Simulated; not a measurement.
# Cs2Cd, a composed functional: a self-consistent calculation at fixed positions

Program: an electronic-structure code (development build), plane waves with its own PAW datasets. The cell is a known structure type with other elements put in, then strained and with its atoms displaced. It was generated, and needn't be a real material.

## Input

Lengths are in Å, energies in eV and positions fractional. Keys for the starting density, mixing and convergence are left out.

```yaml
crystal:
  lattice:
    - [0.002323, 3.687667, 0.015923]
    - [3.698568, 0.002323, -0.00244]
    - [1.85616, 1.807702, -8.726641]
  atoms:
    - { symbol: Cs, position: [0.30387, 0.364641, 0.352518] }
    - { symbol: Cs, position: [0.662777, 0.650758, 0.679702] }
    - { symbol: Cd, position: [0.025831, 0.998533, 0.972109] }
kpoints:
  mp_grid: { grid: [5, 5, 2], shift: [0.5, 0.0, 0.0] }
magnetization:
  spin_polarized: false
scf:
  occupations: { method: gaussian, width: 0.1976 }
  lower_state_search: "off"
hamiltonian:
  pseudopotentials: { kind: paw }
  xc: { exchange: pbe, correlation: lda }
basis:
  ecutwfc: 420
```

## Result

- Free energy: -19775.4913 eV per cell, -6591.8304 eV per atom (its zero depends on the PAW datasets)
- Energy extrapolated to zero smearing: -19775.4592 eV per cell
- Valence electrons: 38
- k-points at the start of the run: 26
- Spin: not polarised

Electrons near each atom are the smooth valence density's integral over a sphere (radii in Å: Cs 1.40, Cd 1.40). The spheres may overlap, only waves up to 11 Å⁻¹ are summed, and the values aren't ionic charges.

| Atom | Electrons |
|---|---|
| Cs 1 | 6.75 |
| Cs 2 | 6.77 |
| Cd 3 | 18.69 |

Long-wave Fourier components of the smooth valence density, as its integral over the cell times exp(-iG·r), in electrons:

| h k l | d, Å | Re | Im |
|---|---|---|---|
| 0 0 1 | 8.733 | 10.9 | 4.12 |
| 0 0 2 | 4.367 | 10.7 | 6.60 |
| 0 1 1 | 3.619 | 12.0 | 3.16 |
| 0 1 0 | 3.617 | 10.1 | 0.40 |
| 1 0 0 | 3.614 | 11.4 | -2.78 |
| 1 0 1 | 3.602 | 10.6 | 0.16 |
| 1 0 -1 | 3.127 | 19.3 | -3.32 |
| 0 1 2 | 3.124 | 19.0 | 3.36 |
| 0 1 -1 | 3.120 | 19.9 | -1.99 |
| 1 0 2 | 3.103 | 19.8 | 2.00 |
| 0 0 3 | 2.911 | 16.8 | 4.94 |
| 1 1 1 | 2.613 | 16.5 | 0.08 |
| 1 -1 0 | 2.610 | 16.1 | -1.43 |
| 1 0 -2 | 2.547 | 7.99 | -6.56 |

This state isn't known to be the ground state.
